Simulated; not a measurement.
# P3Cu6, a composed functional: a self-consistent calculation at fixed positions

Program: an electronic-structure code (development build), plane waves with its own PAW datasets. The cell is a known structure type with other elements put in, then strained and with its atoms displaced. It was generated, and needn't be a real material.

## Input

Lengths are in Å, energies in eV and positions fractional. Keys for the starting density, mixing and convergence are left out.

```yaml
crystal:
  lattice:
    - [3.144063, 5.33627, 0.097013]
    - [-2.890236, 5.189723, 0.09094]
    - [0.003506, 0.062638, 3.494421]
  atoms:
    - { symbol: P, position: [0.329993, 0.328628, 0.002516] }
    - { symbol: P, position: [0.66184, 0.665884, 0.006682] }
    - { symbol: Cu, position: [0.251198, 0.750735, 0.995185] }
    - { symbol: Cu, position: [0.726928, 0.001729, 0.993926] }
    - { symbol: Cu, position: [0.992662, 0.256576, 0.994616] }
    - { symbol: Cu, position: [0.592474, 0.409399, 0.499414] }
    - { symbol: Cu, position: [0.400755, 0.005061, 0.500373] }
    - { symbol: Cu, position: [0.002382, 0.596397, 0.492225] }
    - { symbol: P, position: [0.00385, 0.001973, 0.480569] }
kpoints:
  mp_grid: { grid: [4, 4, 5], shift: [0.5, 0.5, 0.5] }
magnetization:
  spin_polarized: false
scf:
  occupations: { method: gaussian, width: 0.0312 }
  lower_state_search: "off"
hamiltonian:
  pseudopotentials: { kind: paw }
  xc:
    exchange: { pbe: { weight: 1.0, kappa: 0.647, mu: 0.1116 } }
    correlation: pbe
basis:
  ecutwfc: 420
```

## Result

- Free energy: -41668.3837 eV per cell, -4629.8204 eV per atom (its zero depends on the PAW datasets)
- Energy extrapolated to zero smearing: -41668.3825 eV per cell
- Valence electrons: 129
- k-points at the start of the run: 40
- Spin: not polarised

Electrons near each atom are the smooth valence density's integral over a sphere (radii in Å: P 1.39, Cu 1.40). The spheres may overlap, only waves up to 11 Å⁻¹ are summed, and the values aren't ionic charges.

| Atom | Electrons |
|---|---|
| P 1 | 4.90 |
| P 2 | 4.91 |
| Cu 3 | 19.07 |
| Cu 4 | 19.02 |
| Cu 5 | 19.13 |
| Cu 6 | 18.66 |
| Cu 7 | 18.72 |
| Cu 8 | 18.64 |
| P 9 | 5.06 |

Long-wave Fourier components of the smooth valence density, as its integral over the cell times exp(-iG·r), in electrons:

| h k l | d, Å | Re | Im |
|---|---|---|---|
| 1 0 0 | 5.343 | 3.39 | -0.42 |
| 1 1 0 | 5.256 | 3.86 | -0.43 |
| 0 1 0 | 5.124 | 5.18 | -0.30 |
| 0 0 1 | 3.493 | 2.32 | 0.37 |
| 2 1 0 | 3.095 | -27.1 | -2.57 |
| 1 -1 0 | 3.014 | -30.5 | -1.37 |
| 1 2 0 | 2.968 | -30.6 | 0.50 |
| 1 1 1 | 2.958 | 18.7 | 0.21 |
| 1 0 1 | 2.949 | 18.1 | 0.78 |
| 0 1 1 | 2.909 | 20.5 | 0.91 |
| 1 0 -1 | 2.899 | 18.2 | 1.66 |
| 0 1 -1 | 2.864 | 19.5 | -1.14 |
| 1 1 -1 | 2.862 | 18.0 | -1.17 |
| 2 0 0 | 2.671 | 10.3 | -2.62 |

This state isn't known to be the ground state.
